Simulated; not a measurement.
# Sn2Er2Pt4, PBE: a self-consistent calculation at fixed positions

Program: an electronic-structure code (development build), plane waves with its own PAW datasets. The cell is disordered. It was generated, and needn't be a real material.

## Input

Lengths are in Å, energies in eV and positions fractional. Keys for the starting density, mixing and convergence are left out.

```yaml
crystal:
  lattice:
    - [5.442968, -0.678028, 0.783334]
    - [-0.281663, 5.035579, -0.769553]
    - [0.33159, -0.679854, 6.484844]
  atoms:
    - { symbol: Sn, position: [0.192519, 0.085609, 0.463115] }
    - { symbol: Sn, position: [0.121455, 0.383683, 0.141306] }
    - { symbol: Er, position: [0.273968, 0.85445, 0.942195] }
    - { symbol: Er, position: [0.691096, 0.598381, 0.080943] }
    - { symbol: Pt, position: [0.876119, 0.069524, 0.825571] }
    - { symbol: Pt, position: [0.687139, 0.183766, 0.342154] }
    - { symbol: Pt, position: [0.058302, 0.583721, 0.554734] }
    - { symbol: Pt, position: [0.62239, 0.702473, 0.549845] }
kpoints:
  mp_grid: { grid: [4, 4, 3], shift: [0.5, 0.0, 0.0] }
magnetization:
  spin_polarized: false
scf:
  occupations: { method: fermi_dirac }
  lower_state_search: "off"
hamiltonian:
  pseudopotentials: { kind: paw }
  xc: pbe
basis:
  ecutwfc: 420
```

## Result

- Free energy: -86315.6883 eV per cell, -10789.4610 eV per atom (its zero depends on the PAW datasets)
- Energy extrapolated to zero smearing: -86315.1044 eV per cell
- Valence electrons: 144
- k-points at the start of the run: 24
- Spin: not polarised

Electrons near each atom are the smooth valence density's integral over a sphere (radii in Å: Sn 1.40, Er 1.40, Pt 1.40). The spheres may overlap, only waves up to 11 Å⁻¹ are summed, and the values aren't ionic charges.

| Atom | Electrons |
|---|---|
| Sn 1 | 12.33 |
| Sn 2 | 12.61 |
| Er 3 | 20.13 |
| Er 4 | 20.06 |
| Pt 5 | 17.01 |
| Pt 6 | 16.97 |
| Pt 7 | 17.08 |
| Pt 8 | 16.95 |

Long-wave Fourier components of the smooth valence density, as its integral over the cell times exp(-iG·r), in electrons:

| h k l | d, Å | Re | Im |
|---|---|---|---|
| 0 0 1 | 6.230 | -0.30 | -3.61 |
| 1 0 0 | 5.362 | 11.0 | 10.2 |
| 0 1 0 | 4.875 | -0.27 | 13.8 |
| 1 0 1 | 4.433 | 5.14 | 6.11 |
| 0 1 -1 | 4.341 | 20.5 | -8.38 |
| 1 -1 0 | 3.917 | -3.90 | 3.39 |
| 1 -1 1 | 3.877 | -6.28 | -0.93 |
| 1 0 -1 | 3.774 | -8.64 | -13.3 |
| 0 1 1 | 3.479 | -14.6 | 21.4 |
| 1 1 0 | 3.361 | 3.08 | -23.4 |
| 0 0 2 | 3.115 | 31.4 | -1.68 |
| 1 1 -1 | 3.026 | 15.5 | -26.7 |
| 1 -1 -1 | 2.944 | 6.92 | -2.71 |
| 0 1 -2 | 2.941 | -27.2 | -15.0 |

This state isn't known to be the ground state.
